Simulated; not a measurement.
# Cs2NaVCl6, PBE: a self-consistent calculation at fixed positions

Program: an electronic-structure code (development build), plane waves with its own PAW datasets. The cell is strained, with displaced atoms. It was generated, and needn't be a real material.

## Input

Lengths are in Å, energies in eV and positions fractional. Keys for the starting density, mixing and convergence are left out.

```yaml
crystal:
  lattice:
    - [-0.089071, 5.107557, 5.195085]
    - [5.146627, 0.007739, 5.098276]
    - [5.2603, 5.12442, -0.105934]
  atoms:
    - { symbol: Cs, position: [0.256612, 0.253485, 0.242539] }
    - { symbol: Cs, position: [0.75016, 0.749721, 0.746347] }
    - { symbol: Na, position: [0.503578, 0.498046, 0.498318] }
    - { symbol: V, position: [0.008605, 0.997256, 0.000925] }
    - { symbol: Cl, position: [0.230833, 0.77035, 0.771312] }
    - { symbol: Cl, position: [0.767833, 0.230599, 0.768728] }
    - { symbol: Cl, position: [0.767005, 0.227559, 0.230921] }
    - { symbol: Cl, position: [0.229213, 0.772161, 0.228941] }
    - { symbol: Cl, position: [0.769124, 0.77065, 0.228185] }
    - { symbol: Cl, position: [0.223325, 0.228226, 0.777124] }
kpoints:
  mp_grid: { grid: [3, 3, 3], shift: [0.5, 0.0, 0.5] }
magnetization:
  spin_polarized: false
scf:
  occupations: { method: fermi_dirac, width: 0.0285 }
  lower_state_search: "off"
hamiltonian:
  pseudopotentials: { kind: paw }
  xc: pbe
basis:
  ecutwfc: 420
```

## Result

- Free energy: -22233.4510 eV per cell, -2223.3451 eV per atom (its zero depends on the PAW datasets)
- Energy extrapolated to zero smearing: -22233.4150 eV per cell
- Valence electrons: 82
- k-points at the start of the run: 14
- Spin: not polarised

Electrons near each atom are the smooth valence density's integral over a sphere (radii in Å: Cs 1.40, Na 1.40, V 1.40, Cl 1.28). The spheres may overlap, only waves up to 11 Å⁻¹ are summed, and the values aren't ionic charges.

| Atom | Electrons |
|---|---|
| Cs 1 | 6.69 |
| Cs 2 | 6.69 |
| Na 3 | 8.23 |
| V 4 | 12.18 |
| Cl 5 | 6.24 |
| Cl 6 | 6.24 |
| Cl 7 | 6.24 |
| Cl 8 | 6.27 |
| Cl 9 | 6.24 |
| Cl 10 | 6.26 |

Long-wave Fourier components of the smooth valence density, as the integral over the cell of the density times exp(-iG·r), in electrons:

| h k l | d, Å | Re | Im |
|---|---|---|---|
| 0 0 1 | 6.077 | 8.27 | -0.17 |
| 1 0 0 | 6.050 | 7.50 | -0.29 |
| 1 1 1 | 5.917 | 8.05 | -0.39 |
| 0 1 0 | 5.905 | 7.77 | 0.09 |
| 0 1 1 | 5.245 | 18.3 | -0.15 |
| 1 1 0 | 5.197 | 18.3 | -0.25 |
| 1 0 1 | 5.112 | 18.2 | -1.01 |
| 1 0 -1 | 3.765 | 16.7 | -1.66 |
| 1 1 2 | 3.670 | 16.4 | -0.24 |
| 1 -1 0 | 3.652 | 16.3 | -1.00 |
| 0 1 -1 | 3.647 | 16.4 | -0.06 |
| 2 1 1 | 3.641 | 16.2 | -1.55 |
| 1 2 1 | 3.622 | 16.3 | -0.45 |
| 0 1 2 | 3.191 | 1.04 | -0.19 |

This state isn't known to be the ground state.
